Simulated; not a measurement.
# ZnYb8, PBE: a self-consistent calculation at fixed positions

Program: an electronic-structure code (development build), plane waves with its own PAW datasets. The system is an isolated atom, molecule or cluster in a periodic box.

## Input

Lengths are in Å, energies in eV and positions fractional. Keys for the starting density, mixing and convergence are left out.

```yaml
crystal:
  lattice:
    - [16.606092, 0.0, 0.0]
    - [0.0, 16.734847, 0.0]
    - [0.0, 0.0, 17.14444]
  atoms:
    - { symbol: Zn, position: [0.501358814, 0.504630016, 0.496891682] }
    - { symbol: Yb, position: [0.445975795, 0.680541302, 0.558583163] }
    - { symbol: Yb, position: [0.621102634, 0.626696997, 0.425212995] }
    - { symbol: Yb, position: [0.321935599, 0.540589679, 0.445306701] }
    - { symbol: Yb, position: [0.488681545, 0.482192274, 0.311826585] }
    - { symbol: Yb, position: [0.506574706, 0.52300316, 0.688173415] }
    - { symbol: Yb, position: [0.678064401, 0.471254951, 0.561330637] }
    - { symbol: Yb, position: [0.378149317, 0.385439203, 0.574842668] }
    - { symbol: Yb, position: [0.549179469, 0.319458698, 0.458287601] }
kpoints:
  mp_grid: { grid: [1, 1, 1], shift: [0.0, 0.0, 0.0] }
magnetization:
  spin_polarized: false
scf:
  occupations: { method: gaussian, width: 0.0173 }
  lower_state_search: "off"
hamiltonian:
  pseudopotentials: { kind: paw }
  xc: pbe
basis:
  ecutwfc: 420
```

## Result

- Free energy: -113669.2292 eV per cell, -12629.9144 eV per atom (its zero depends on the PAW datasets)
- Energy extrapolated to zero smearing: -113669.2182 eV per cell
- Valence electrons: 204
- k-points at the start of the run: 1
- Spin: not polarised

Electrons near each atom are the smooth valence density's integral over a sphere (radii in Å: Zn 1.40, Yb 1.40). The spheres may overlap, only waves up to 11 Å⁻¹ are summed, and the values aren't ionic charges.

| Atom | Electrons |
|---|---|
| Zn 1 | 11.12 |
| Yb 2 | 21.97 |
| Yb 3 | 21.98 |
| Yb 4 | 21.98 |
| Yb 5 | 21.97 |
| Yb 6 | 21.97 |
| Yb 7 | 21.98 |
| Yb 8 | 21.98 |
| Yb 9 | 21.97 |

Long-wave Fourier components of the smooth valence density, as its integral over the cell times exp(-iG·r), in electrons:

| h k l | d, Å | Re | Im |
|---|---|---|---|
| 0 0 1 | 17.144 | -161 | 3.11 |
| 0 1 0 | 16.735 | -159 | 4.14 |
| 1 0 0 | 16.606 | -158 | -1.37 |
| 0 1 1 | 11.976 | 120 | -4.97 |
| 0 1 -1 | 11.976 | 121 | -0.48 |
| 1 0 1 | 11.928 | 122 | -1.40 |
| 1 0 -1 | 11.928 | 118 | 3.27 |
| 1 1 0 | 11.787 | 121 | -1.16 |
| 1 -1 0 | 11.787 | 120 | 4.06 |
| 1 1 1 | 9.713 | -77.3 | 2.58 |
| 1 1 -1 | 9.713 | -97.2 | -2.09 |
| 1 -1 1 | 9.713 | -86.0 | -1.94 |
| 1 -1 -1 | 9.713 | -83.1 | -2.95 |
| 0 0 2 | 8.572 | 75.8 | -4.85 |

This state isn't known to be the ground state.
